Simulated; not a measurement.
# Ni2Si2Ca, a composed functional: a self-consistent calculation at fixed positions

Program: an electronic-structure code (development build), plane waves with its own PAW datasets. The cell is strained, with displaced atoms. It was generated, and needn't be a real material.

## Input

Lengths are in Å, energies in eV and positions fractional. Keys for the starting density, mixing and convergence are left out.

```yaml
crystal:
  lattice:
    - [-0.037066, 3.933475, 0.000444]
    - [4.028859, -0.037066, 0.016964]
    - [1.975321, 1.947667, -4.828591]
  atoms:
    - { symbol: Ni, position: [0.234982, 0.702564, 0.49266] }
    - { symbol: Ni, position: [0.732037, 0.244318, 0.489749] }
    - { symbol: Si, position: [0.392799, 0.396376, 0.260115] }
    - { symbol: Si, position: [0.604607, 0.644324, 0.777358] }
    - { symbol: Ca, position: [0.973675, 0.997575, 0.00802] }
kpoints:
  mp_grid: { grid: [3, 3, 3], shift: [0, 0, 0] }
magnetization:
  spin_polarized: false
scf:
  occupations: { method: fermi_dirac }
hamiltonian:
  pseudopotentials: { kind: paw }
  xc: { exchange: pbesol, correlation: pbesol, exx: { coeff: 0.217 } }
basis:
  ecutwfc: 420
```

## Result

The hybrid ran on the mesh above. Its free energy and density were then corrected to a 5×5×4 mesh, by adding the change that a PBEsol run showed between the two meshes.

- Free energy: -14677.7270 eV per cell, -2935.5454 eV per atom (its zero depends on the PAW datasets)
- Valence electrons: 54
- k-points at the start of the run: 14
- Spin: not polarised

Electrons near each atom are the smooth valence density's integral over a sphere (radii in Å: Ni 1.38, Si 1.40, Ca 1.40). The spheres may overlap, only waves up to 11 Å⁻¹ are summed, and the values aren't ionic charges.

| Atom | Electrons |
|---|---|
| Ni 1 | 17.97 |
| Ni 2 | 17.96 |
| Si 3 | 4.07 |
| Si 4 | 3.53 |
| Ca 5 | 8.57 |

Long-wave Fourier components of the smooth valence density, as its integral over the cell times exp(-iG·r), in electrons:

| h k l | d, Å | Re | Im |
|---|---|---|---|
| 0 0 1 | 4.837 | -24.2 | -2.22 |
| 0 1 0 | 3.730 | 0.26 | -0.23 |
| 0 1 1 | 3.708 | 7.67 | 1.23 |
| 1 0 0 | 3.644 | 3.49 | 1.04 |
| 1 0 1 | 3.643 | 4.83 | 1.10 |
| 1 -1 0 | 2.841 | -19.3 | 2.74 |
| 1 1 1 | 2.788 | -18.0 | -8.21 |
| 0 1 -1 | 2.528 | 8.94 | 0.62 |
| 0 1 2 | 2.507 | 2.60 | -1.46 |
| 1 0 -1 | 2.494 | 5.15 | 1.06 |
| 1 0 2 | 2.493 | 4.69 | -0.04 |
| 1 -1 1 | 2.456 | 28.7 | 0.23 |
| 1 -1 -1 | 2.443 | 28.6 | -1.92 |
| 1 1 0 | 2.422 | 27.8 | 7.28 |

This state isn't known to be the ground state.
